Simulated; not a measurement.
# Al4Tb2Ge2Ni, PBE: a self-consistent calculation at fixed positions

Program: an electronic-structure code (development build), plane waves with its own PAW datasets. The cell is strained, with displaced atoms. It was generated, and needn't be a real material.

## Input

Lengths are in Å, energies in eV and positions fractional. Keys for the starting density, mixing and convergence are left out.

```yaml
crystal:
  lattice:
    - [-0.002225, 4.126018, -0.001803]
    - [4.128385, -0.002225, -0.005958]
    - [2.077018, 2.066114, -9.628831]
  atoms:
    - { symbol: Al, position: [0.12241, 0.579394, 0.846642] }
    - { symbol: Al, position: [0.569478, 0.98396, 0.877868] }
    - { symbol: Al, position: [0.996568, 0.474285, 0.118574] }
    - { symbol: Al, position: [0.385729, 0.911262, 0.150613] }
    - { symbol: Tb, position: [0.229696, 0.170696, 0.634731] }
    - { symbol: Tb, position: [0.798231, 0.92623, 0.360855] }
    - { symbol: Ge, position: [0.286344, 0.27031, 0.314914] }
    - { symbol: Ge, position: [0.730484, 0.666435, 0.693898] }
    - { symbol: Ni, position: [0.004698, 0.01724, 0.016862] }
kpoints:
  mp_grid: { grid: [5, 5, 2], shift: [0.5, 0.0, 0.5] }
magnetization:
  spin_polarized: false
scf:
  occupations: { method: fermi_dirac }
  lower_state_search: "off"
hamiltonian:
  pseudopotentials: { kind: paw }
  xc: pbe
basis:
  ecutwfc: 420
```

## Result

- Free energy: -36459.5808 eV per cell, -4051.0645 eV per atom (its zero depends on the PAW datasets)
- Energy extrapolated to zero smearing: -36458.7903 eV per cell
- Valence electrons: 96
- k-points at the start of the run: 25
- Spin: not polarised

Electrons near each atom are the smooth valence density's integral over a sphere (radii in Å: Al 1.40, Tb 1.40, Ge 1.40, Ni 1.38). The spheres may overlap, only waves up to 11 Å⁻¹ are summed, and the values aren't ionic charges.

| Atom | Electrons |
|---|---|
| Al 1 | 2.41 |
| Al 2 | 2.30 |
| Al 3 | 2.49 |
| Al 4 | 2.51 |
| Tb 5 | 17.03 |
| Tb 6 | 17.19 |
| Ge 7 | 13.45 |
| Ge 8 | 13.24 |
| Ni 9 | 18.13 |

Long-wave Fourier components of the smooth valence density, as its integral over the cell times exp(-iG·r), in electrons:

| h k l | d, Å | Re | Im |
|---|---|---|---|
| 0 0 1 | 9.625 | -9.17 | -1.85 |
| 0 0 2 | 4.812 | -7.08 | -2.57 |
| 0 1 1 | 4.039 | -0.51 | -6.08 |
| 1 0 1 | 4.035 | 12.9 | -2.52 |
| 0 1 0 | 4.034 | 27.7 | -8.05 |
| 1 0 0 | 4.034 | 17.6 | -1.91 |
| 0 1 2 | 3.476 | 12.3 | 3.71 |
| 1 0 2 | 3.472 | 5.01 | -3.82 |
| 1 0 -1 | 3.469 | 12.7 | 2.61 |
| 0 1 -1 | 3.467 | 10.8 | 13.3 |
| 0 0 3 | 3.208 | 50.5 | -5.17 |
| 1 -1 0 | 2.920 | 48.5 | 0.72 |
| 1 1 1 | 2.917 | 46.9 | -9.78 |
| 0 1 3 | 2.820 | 34.8 | -11.0 |

This state isn't known to be the ground state.
